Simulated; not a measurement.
# Ru2Ag2Cu2O8, LDA: a self-consistent calculation at fixed positions

Program: an electronic-structure code (development build), plane waves with its own PAW datasets. The cell is a known structure type with other elements put in, at an estimated volume. It was generated, and needn't be a real material.

## Input

Lengths are in Å, energies in eV and positions fractional. Keys for the starting density, mixing and convergence are left out.

```yaml
crystal:
  lattice:
    - [2.875708, 4.402461, 0.0]
    - [2.875708, -4.402461, 0.0]
    - [0.0, 0.0, -6.44464]
  atoms:
    - { symbol: Ru, position: [0.3608, 0.6392, 0.25] }
    - { symbol: Ru, position: [0.6392, 0.3608, 0.75] }
    - { symbol: Ag, position: [0.0, 0.0, 0.5] }
    - { symbol: Ag, position: [0.0, 0.0, 0.0] }
    - { symbol: Cu, position: [0.6874, 0.3126, 0.25] }
    - { symbol: Cu, position: [0.3126, 0.6874, 0.75] }
    - { symbol: O, position: [0.7133, 0.7639, 0.25] }
    - { symbol: O, position: [0.2867, 0.2361, 0.75] }
    - { symbol: O, position: [0.7639, 0.7133, 0.75] }
    - { symbol: O, position: [0.2361, 0.2867, 0.25] }
    - { symbol: O, position: [0.2533, 0.7467, 0.4577] }
    - { symbol: O, position: [0.7467, 0.2533, 0.9577] }
    - { symbol: O, position: [0.7467, 0.2533, 0.5423] }
    - { symbol: O, position: [0.2533, 0.7467, 0.0423] }
kpoints:
  mp_grid: { grid: [4, 4, 3], shift: [0.5, 0.5, 0.5] }
magnetization:
  spin_polarized: false
scf:
  occupations: { method: fermi_dirac }
  lower_state_search: "off"
hamiltonian:
  pseudopotentials: { kind: paw }
  xc: lda
basis:
  ecutwfc: 420
```

## Result

- Free energy: -43968.6629 eV per cell, -3140.6188 eV per atom (its zero depends on the PAW datasets)
- Energy extrapolated to zero smearing: -43968.5327 eV per cell
- Valence electrons: 156
- k-points at the start of the run: 12
- Spin: not polarised

Electrons near each atom are the smooth valence density's integral over a sphere (radii in Å: Ru 1.40, Ag 1.40, Cu 1.40, O 0.95). The spheres may overlap, only waves up to 11 Å⁻¹ are summed, and the values aren't ionic charges.

| Atom | Electrons |
|---|---|
| Ru 1 | 18.17 |
| Ru 2 | 18.17 |
| Ag 3 | 18.22 |
| Ag 4 | 18.22 |
| Cu 5 | 18.63 |
| Cu 6 | 18.63 |
| O 7 | 5.78 |
| O 8 | 5.78 |
| O 9 | 5.78 |
| O 10 | 5.78 |
| O 11 | 5.88 |
| O 12 | 5.88 |
| O 13 | 5.88 |
| O 14 | 5.88 |

Long-wave Fourier components of the smooth valence density, as its integral over the cell times exp(-iG·r), in electrons:

| h k l | d, Å | Re | Im |
|---|---|---|---|
| 1 0 0 | 4.815 | 0.86 | 0.00 |
| 0 1 0 | 4.815 | 0.86 | 0.00 |
| 1 -1 0 | 4.402 | 2.20 | 0.00 |
| 0 1 1 | 3.857 | -6.67 | 0.00 |
| 0 1 -1 | 3.857 | 6.67 | 0.00 |
| 1 0 1 | 3.857 | 6.67 | 0.00 |
| 1 0 -1 | 3.857 | -6.67 | 0.00 |
| 1 -1 1 | 3.635 | 5.56 | 0.00 |
| 1 -1 -1 | 3.635 | -5.56 | 0.00 |
| 0 0 2 | 3.222 | -26.0 | 0.00 |
| 1 1 0 | 2.876 | 71.1 | 0.00 |
| 0 1 2 | 2.678 | 45.6 | 0.00 |
| 0 1 -2 | 2.678 | 45.6 | 0.00 |
| 1 0 2 | 2.678 | 45.6 | 0.00 |

This state isn't known to be the ground state.
